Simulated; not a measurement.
# Li4Si2Ba2, PBE: a self-consistent calculation at fixed positions

Program: an electronic-structure code (development build), plane waves with its own PAW datasets. The cell is strained, with displaced atoms. It was generated, and needn't be a real material.

## Input

Lengths are in Å, energies in eV and positions fractional. Keys for the starting density, mixing and convergence are left out.

```yaml
crystal:
  lattice:
    - [4.738184, -0.055437, -0.059855]
    - [-0.078945, 6.823525, -0.096344]
    - [-0.078923, -0.089208, 6.117823]
  atoms:
    - { symbol: Li, position: [0.971565, 0.251397, 0.592849] }
    - { symbol: Li, position: [0.014089, 0.761866, 0.592196] }
    - { symbol: Li, position: [0.447096, 0.245555, 0.366901] }
    - { symbol: Li, position: [0.517089, 0.721006, 0.410337] }
    - { symbol: Si, position: [0.997905, 0.471143, 0.309844] }
    - { symbol: Si, position: [0.507161, 0.977236, 0.687685] }
    - { symbol: Ba, position: [0.97619, 0.974669, 0.104552] }
    - { symbol: Ba, position: [0.532801, 0.514083, 0.914256] }
kpoints:
  mp_grid: { grid: [4, 3, 3], shift: [0.5, 0.0, 0.0] }
magnetization:
  spin_polarized: false
scf:
  occupations: { method: cold, width: 0.0618 }
  lower_state_search: "off"
hamiltonian:
  pseudopotentials: { kind: paw }
  xc: pbe
basis:
  ecutwfc: 420
```

## Result

- Free energy: -13991.0189 eV per cell, -1748.8774 eV per atom (its zero depends on the PAW datasets)
- Energy extrapolated to zero smearing: -13991.0182 eV per cell
- Valence electrons: 40
- k-points at the start of the run: 18
- Spin: not polarised

Electrons near each atom are the smooth valence density's integral over a sphere (radii in Å: Li 1.40, Si 1.40, Ba 1.40). The spheres may overlap, only waves up to 11 Å⁻¹ are summed, and the values aren't ionic charges.

| Atom | Electrons |
|---|---|
| Li 1 | 2.74 |
| Li 2 | 2.72 |
| Li 3 | 2.66 |
| Li 4 | 2.77 |
| Si 5 | 3.13 |
| Si 6 | 3.06 |
| Ba 7 | 7.37 |
| Ba 8 | 7.37 |

Long-wave Fourier components of the smooth valence density, as the integral over the cell of the density times exp(-iG·r), in electrons:

| h k l | d, Å | Re | Im |
|---|---|---|---|
| 0 1 0 | 6.820 | -0.28 | 1.75 |
| 0 0 1 | 6.114 | 1.58 | -1.18 |
| 1 0 0 | 4.736 | 0.17 | 2.02 |
| 0 1 -1 | 4.620 | 0.69 | 2.53 |
| 0 1 1 | 4.488 | -1.24 | -0.85 |
| 1 -1 0 | 3.934 | 6.91 | 0.07 |
| 1 1 0 | 3.847 | 5.70 | -0.62 |
| 1 0 -1 | 3.792 | -0.02 | 5.71 |
| 1 0 1 | 3.698 | -1.23 | -2.47 |
| 0 2 0 | 3.410 | 3.35 | 1.12 |
| 1 -1 -1 | 3.316 | 7.34 | 0.35 |
| 1 1 -1 | 3.313 | 5.70 | 0.13 |
| 1 -1 1 | 3.301 | 6.86 | -2.24 |
| 1 1 1 | 3.203 | 8.22 | 0.97 |

This state isn't known to be the ground state.
